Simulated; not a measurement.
# Nb4Se8Ga, r2SCAN: a self-consistent calculation at fixed positions

Program: an electronic-structure code (development build), plane waves with its own PAW datasets. The cell is a slab in vacuum. It was generated, and needn't be a real material.

## Input

Lengths are in Å, energies in eV and positions fractional. Keys for the starting density, mixing and convergence are left out.

```yaml
crystal:
  lattice:
    - [7.390982, 0.0, 0.0]
    - [3.766174, 6.469497, 0.0]
    - [0.0, 0.0, 22.18945584]
  atoms:
    - { symbol: Nb, position: [0.593949, 0.612963, 0.55296296] }
    - { symbol: Nb, position: [0.992208, 0.607658, 0.54843767] }
    - { symbol: Nb, position: [0.426307, 0.43174, 0.38306482] }
    - { symbol: Nb, position: [0.639916, 0.016717, 0.54290788] }
    - { symbol: Se, position: [0.914453, 0.936732, 0.61183231] }
    - { symbol: Se, position: [0.411078, 0.88752, 0.60468871] }
    - { symbol: Se, position: [0.80453, 0.739282, 0.45098747] }
    - { symbol: Se, position: [0.939379, 0.377069, 0.61693518] }
    - { symbol: Se, position: [0.301423, 0.247449, 0.47485149] }
    - { symbol: Se, position: [0.740901, 0.266522, 0.47803453] }
    - { symbol: Se, position: [0.384053, 0.450133, 0.59754917] }
    - { symbol: Se, position: [0.240297, 0.7297, 0.48189511] }
    - { symbol: Ga, position: [0.103966, 0.052568, 0.43616998] }
kpoints:
  mp_grid: { grid: [3, 3, 1], shift: [0.5, 0.0, 0.0] }
magnetization:
  spin_polarized: false
scf:
  occupations: { method: fermi_dirac }
  lower_state_search: "off"
hamiltonian:
  pseudopotentials: { kind: paw }
  xc: r2scan
efield:
  axis: 3
  dipole_correction: true
basis:
  ecutwfc: 500
```

## Result

- Free energy: -65870.5392 eV per cell, -5066.9646 eV per atom (its zero depends on the PAW datasets)
- Energy extrapolated to zero smearing: -65870.3042 eV per cell
- Valence electrons: 193
- k-points at the start of the run: 5
- Spin: not polarised

Electrons near each atom are the smooth valence density's integral over a sphere (radii in Å: Nb 1.40, Se 1.40, Ga 1.40). The spheres may overlap, only waves up to 11 Å⁻¹ are summed, and the values aren't ionic charges.

| Atom | Electrons |
|---|---|
| Nb 1 | 11.54 |
| Nb 2 | 11.33 |
| Nb 3 | 10.95 |
| Nb 4 | 11.27 |
| Se 5 | 15.10 |
| Se 6 | 15.36 |
| Se 7 | 15.06 |
| Se 8 | 15.02 |
| Se 9 | 15.01 |
| Se 10 | 15.07 |
| Se 11 | 14.99 |
| Se 12 | 15.10 |
| Ga 13 | 11.90 |

Long-wave Fourier components of the smooth valence density, as its integral over the cell times exp(-iG·r), in electrons:

| h k l | d, Å | Re | Im |
|---|---|---|---|
| 0 0 1 | 22.189 | -170 | 26.4 |
| 0 0 2 | 11.095 | 111 | -38.5 |
| 0 0 3 | 7.396 | -42.4 | 29.4 |
| 0 1 0 | 6.470 | -8.66 | 4.98 |
| 1 1 0 | 6.448 | 7.82 | 11.1 |
| 1 0 0 | 6.388 | -2.31 | -1.41 |
| 0 1 1 | 6.211 | -0.12 | -4.47 |
| 0 1 -1 | 6.211 | 13.4 | -6.24 |
| 1 1 1 | 6.192 | -0.20 | -15.0 |
| 1 1 -1 | 6.192 | -11.2 | -6.26 |
| 1 0 1 | 6.138 | -3.84 | 4.44 |
| 1 0 -1 | 6.138 | 8.51 | -3.16 |
| 0 1 2 | 5.589 | 9.62 | 6.70 |
| 0 1 -2 | 5.589 | -13.6 | 4.80 |

This state isn't known to be the ground state.
